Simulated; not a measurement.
# Pd2Sc2, r2SCAN: a self-consistent calculation at fixed positions

Program: an electronic-structure code (development build), plane waves with its own PAW datasets. The cell is strained, with displaced atoms. It was generated, and needn't be a real material.

## Input

Lengths are in Å, energies in eV and positions fractional. Keys for the starting density, mixing and convergence are left out.

```yaml
crystal:
  lattice:
    - [6.866611, -0.158423, 0.200661]
    - [-0.079212, 3.085471, 0.054779]
    - [0.100331, 0.054779, 3.300394]
  atoms:
    - { symbol: Pd, position: [0.994755, 0.912417, 0.022636] }
    - { symbol: Pd, position: [0.522362, 0.994706, 0.03622] }
    - { symbol: Sc, position: [0.296247, 0.540792, 0.608292] }
    - { symbol: Sc, position: [0.75349, 0.479456, 0.456652] }
kpoints:
  mp_grid: { grid: [3, 6, 6], shift: [0.5, 0.0, 0.0] }
magnetization:
  spin_polarized: false
scf:
  occupations: { method: fermi_dirac }
  lower_state_search: "off"
hamiltonian:
  pseudopotentials: { kind: paw }
  xc: r2scan
basis:
  ecutwfc: 500
```

## Result

- Free energy: -18255.5564 eV per cell, -4563.8891 eV per atom (its zero depends on the PAW datasets)
- Energy extrapolated to zero smearing: -18255.5176 eV per cell
- Valence electrons: 58
- k-points at the start of the run: 56
- Spin: not polarised

Electrons near each atom are the smooth valence density's integral over a sphere (radii in Å: Pd 1.40, Sc 1.40). The spheres may overlap, only waves up to 11 Å⁻¹ are summed, and the values aren't ionic charges.

| Atom | Electrons |
|---|---|
| Pd 1 | 17.39 |
| Pd 2 | 17.58 |
| Sc 3 | 9.62 |
| Sc 4 | 9.77 |

Long-wave Fourier components of the smooth valence density, as its integral over the cell times exp(-iG·r), in electrons:

| h k l | d, Å | Re | Im |
|---|---|---|---|
| 1 0 0 | 6.851 | -2.37 | 3.26 |
| 2 0 0 | 3.425 | 12.4 | 1.46 |
| 0 0 1 | 3.294 | 12.8 | -2.19 |
| 0 1 0 | 3.081 | 9.50 | 7.47 |
| 1 0 1 | 3.042 | 7.50 | 0.37 |
| 1 0 -1 | 2.901 | -4.18 | 0.79 |
| 1 -1 0 | 2.865 | -1.99 | -3.59 |
| 1 1 0 | 2.759 | 1.90 | 6.31 |
| 2 0 1 | 2.450 | 24.5 | -9.13 |
| 2 -1 0 | 2.350 | 26.4 | -9.50 |
| 2 0 -1 | 2.305 | 27.0 | 0.36 |
| 0 1 1 | 2.292 | 24.2 | -0.18 |
| 3 0 0 | 2.284 | 4.11 | 2.78 |
| 2 1 0 | 2.236 | 23.1 | -0.19 |

This state isn't known to be the ground state.
